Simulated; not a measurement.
# FeO3Ba, PBE +U: a self-consistent calculation at fixed positions

Program: an electronic-structure code (development build), plane waves with its own PAW datasets. The cell is strained, with displaced atoms. It was generated, and needn't be a real material.

## Input

Lengths are in Å, energies in eV and positions fractional. Keys for the starting density, mixing and convergence are left out.

```yaml
crystal:
  lattice:
    - [4.036266, 0.034677, 0.026141]
    - [0.034677, 4.166466, 0.130473]
    - [0.026141, 0.130473, 4.094809]
  atoms:
    - { symbol: Fe, position: [0.472427, 0.499511, 0.492308] }
    - { symbol: O, position: [0.491067, 0.534295, 0.008261] }
    - { symbol: O, position: [0.004647, 0.513629, 0.516902] }
    - { symbol: O, position: [0.504815, 0.989388, 0.503124] }
    - { symbol: Ba, position: [0.006504, 0.003418, 0.989366] }
kpoints:
  mp_grid: { grid: [5, 4, 5], shift: [0.5, 0.5, 0.0] }
magnetization:
  spin_polarized: true
scf:
  occupations: { method: fermi_dirac }
hamiltonian:
  pseudopotentials: { kind: paw }
  xc: pbe
  hubbard:
    projectors: all-electron-ortho-atomic
    sites: [{ species: Fe, l: d, u_eff: 4.32 }]
basis:
  ecutwfc: 420
```

## Result

- Free energy: -12131.6482 eV per cell, -2426.3296 eV per atom (its zero depends on the PAW datasets)
- Energy extrapolated to zero smearing: -12131.6141 eV per cell
- Valence electrons: 44
- k-points at the start of the run: 50
- Spin: collinear
- Total spin moment of the cell: about 4.2 μB

Electrons near each atom are the smooth valence density's integral over a sphere (radii in Å: Fe 1.40, O 0.95, Ba 1.40). The spheres may overlap, only waves up to 11 Å⁻¹ are summed, and the values aren't ionic charges. The spin moments are the program's own, from other spheres that don't overlap.

| Atom | Electrons | Spin moment, μB |
|---|---|---|
| Fe 1 | 15.65 | 3.56 |
| O 2 | 5.59 | 0.07 |
| O 3 | 5.61 | 0.09 |
| O 4 | 5.57 | 0.05 |
| Ba 5 | 7.39 | 0.01 |

Eigenvalues of the Hubbard occupation matrices (spin up; spin down):

- Fe 1 3d: 0.92 0.94 1.00 1.00 1.00; 0.14 0.16 0.17 0.26 0.28

Long-wave Fourier components of the smooth valence density, as the integral over the cell of the density times exp(-iG·r), in electrons:

| h k l | d, Å | Re | Im |
|---|---|---|---|
| 0 1 0 | 4.160 | -12.4 | 1.77 |
| 0 0 1 | 4.088 | -12.5 | 0.12 |
| 1 0 0 | 4.036 | -12.4 | -2.71 |
| 0 1 1 | 3.012 | 10.1 | 0.86 |
| 1 1 0 | 2.920 | 9.57 | 1.38 |
| 1 0 1 | 2.890 | 9.44 | 2.87 |
| 1 -1 0 | 2.873 | 9.32 | 3.15 |
| 1 0 -1 | 2.855 | 9.49 | 0.17 |
| 0 1 -1 | 2.828 | 9.51 | -0.35 |
| 1 1 1 | 2.438 | 3.82 | -3.77 |
| 1 -1 -1 | 2.390 | 3.35 | 0.15 |
| 1 1 -1 | 2.319 | 3.24 | -1.66 |
| 1 -1 1 | 2.313 | 3.27 | -1.80 |
| 0 2 0 | 2.080 | 18.9 | -1.42 |

This state isn't known to be the ground state.
